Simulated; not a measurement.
# RhO2, r2SCAN with spin-orbit coupling: a self-consistent calculation at fixed positions

Program: an electronic-structure code (development build), plane waves with its own PAW datasets. The cell is a known structure type with other elements put in, at an estimated volume. It was generated, and needn't be a real material.

## Input

Lengths are in Å, energies in eV and positions fractional. Keys for the starting density, mixing and convergence are left out.

```yaml
crystal:
  lattice:
    - [2.465334, 1.439387, 0.0]
    - [2.465334, -1.439387, 0.0]
    - [0.639333, 0.0, -4.549087]
  atoms:
    - { symbol: Rh, position: [0.363, 0.363, 0.8], spin: 1, spin_axis: [0.13917, 0.0, -0.99027] }
    - { symbol: O, position: [0.727, 0.727, 0.55] }
    - { symbol: O, position: [0.0, 0.0, 0.0] }
kpoints:
  mp_grid: { grid: [7, 7, 4], shift: [0.5, 0.5, 0.0] }
magnetization:
  noncollinear: true
  spin_orbit: true
scf:
  occupations: { method: fermi_dirac, width: 0.0222 }
hamiltonian:
  pseudopotentials: { kind: paw_fr }
  xc: r2scan
basis:
  ecutwfc: 500
```

## Result

- Free energy: -7541.9623 eV per cell, -2513.9874 eV per atom (its zero depends on the PAW datasets)
- Energy extrapolated to zero smearing: -7541.9611 eV per cell
- Valence electrons: 29
- k-points at the start of the run: 105
- Spin: spinor wavefunctions
- Total spin moment of the cell: about (0.1, 0.0, -0.7) μB

Electrons near each atom are the smooth valence density's integral over a sphere (radii in Å: Rh 1.40, O 0.95). The spheres may overlap, only waves up to 11 Å⁻¹ are summed, and the values aren't ionic charges. The spin moments are the program's own, under a smooth weight round each atom that overlaps its neighbours', so an atom can show some of a neighbour's spin and they needn't add up to the total.

| Atom | Electrons | Spin moment (x, y, z), μB |
|---|---|---|
| Rh 1 | 17.39 | 0.06, 0.00, -0.40 |
| O 2 | 5.68 | 0.03, 0.00, -0.17 |
| O 3 | 5.84 | 0.03, 0.00, -0.22 |

Long-wave Fourier components of the smooth valence density, as its integral over the cell times exp(-iG·r), in electrons:

| h k l | d, Å | Re | Im |
|---|---|---|---|
| 0 0 1 | 4.549 | 4.36 | 14.4 |
| 0 1 0 | 2.480 | -2.47 | -2.91 |
| 1 0 0 | 2.480 | -2.47 | -2.91 |
| 1 1 0 | 2.441 | -1.15 | 7.50 |
| 1 1 1 | 2.288 | -0.88 | 1.23 |
| 0 0 2 | 2.275 | -0.19 | 2.70 |
| 0 1 1 | 2.245 | 6.96 | -10.1 |
| 1 0 1 | 2.245 | 6.96 | -10.1 |
| 0 1 -1 | 2.115 | -2.05 | -0.09 |
| 1 0 -1 | 2.115 | -2.05 | -0.09 |
| 1 1 -1 | 2.036 | 11.7 | 4.83 |
| 1 1 2 | 1.793 | -2.41 | -4.11 |
| 0 1 2 | 1.739 | 8.64 | 3.32 |
| 1 0 2 | 1.739 | 8.64 | 3.32 |

This state isn't known to be the ground state.
